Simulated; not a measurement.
# S4Ag4Hg2, LDA with spin-orbit coupling: a self-consistent calculation at fixed positions

Program: an electronic-structure code (development build), plane waves with its own PAW datasets. The cell is a crystal's, with a point defect. It was generated, and needn't be a real material.

## Input

Lengths are in Å, energies in eV and positions fractional. Keys for the starting density, mixing and convergence are left out.

```yaml
crystal:
  lattice:
    - [4.161854, 0.069369, -0.000426]
    - [0.137472, 8.012076, -0.122374]
    - [-1.996722, -0.129421, 6.6576]
  atoms:
    - { symbol: S, position: [0.61662, 0.160499, 0.418724] }
    - { symbol: Ag, position: [0.382999, 0.640443, 0.098117] }
    - { symbol: Ag, position: [0.373522, 0.840599, 0.595251] }
    - { symbol: Ag, position: [0.634637, 0.352903, 0.901922] }
    - { symbol: Hg, position: [0.009938, 0.004124, 0.006134] }
    - { symbol: Hg, position: [0.999516, 0.483896, 0.511341] }
    - { symbol: S, position: [0.216431, 0.357698, 0.236933] }
    - { symbol: S, position: [0.776029, 0.871799, 0.264596] }
    - { symbol: S, position: [0.774038, 0.632265, 0.774145] }
    - { symbol: Ag, position: [0.214153, 0.126347, 0.735951] }
kpoints:
  mp_grid: { grid: [5, 3, 3], shift: [0.0, 0.5, 0.5] }
magnetization:
  noncollinear: true
  spin_orbit: true
scf:
  occupations: { method: gaussian, width: 0.0647 }
hamiltonian:
  pseudopotentials: { kind: paw_fr }
  xc: lda
basis:
  ecutwfc: 420
```

## Result

- Free energy: -60439.6211 eV per cell, -6043.9621 eV per atom (its zero depends on the PAW datasets)
- Energy extrapolated to zero smearing: -60439.6198 eV per cell
- Valence electrons: 140
- k-points at the start of the run: 23
- Spin: spinor wavefunctions, with every site's spin moment under 0.01 μB

Electrons near each atom are the smooth valence density's integral over a sphere (radii in Å: S 1.32, Ag 1.40, Hg 1.40). The spheres may overlap, only waves up to 11 Å⁻¹ are summed, and the values aren't ionic charges.

| Atom | Electrons |
|---|---|
| S 1 | 5.01 |
| Ag 2 | 17.91 |
| Ag 3 | 17.97 |
| Ag 4 | 17.96 |
| Hg 5 | 18.57 |
| Hg 6 | 18.52 |
| S 7 | 5.13 |
| S 8 | 5.11 |
| S 9 | 5.19 |
| Ag 10 | 18.11 |

Long-wave Fourier components of the smooth valence density, as its integral over the cell times exp(-iG·r), in electrons:

| h k l | d, Å | Re | Im |
|---|---|---|---|
| 0 1 0 | 8.006 | -0.22 | -1.36 |
| 0 0 1 | 6.655 | 8.80 | 20.0 |
| 0 1 -1 | 5.194 | -7.76 | -16.5 |
| 0 1 1 | 5.045 | 18.9 | 4.13 |
| 0 2 0 | 4.003 | 13.5 | 0.80 |
| 1 0 0 | 3.985 | 1.31 | -18.6 |
| 1 0 -1 | 3.955 | -12.0 | 8.60 |
| 1 1 -1 | 3.606 | 22.8 | 14.0 |
| 1 1 0 | 3.602 | 16.5 | -23.9 |
| 1 -1 0 | 3.534 | -1.50 | -2.42 |
| 1 -1 -1 | 3.489 | 10.3 | -3.18 |
| 0 2 -1 | 3.476 | 2.07 | -8.45 |
| 0 2 1 | 3.386 | -0.27 | -13.3 |
| 0 0 2 | 3.328 | 20.1 | -14.3 |

This state isn't known to be the ground state.
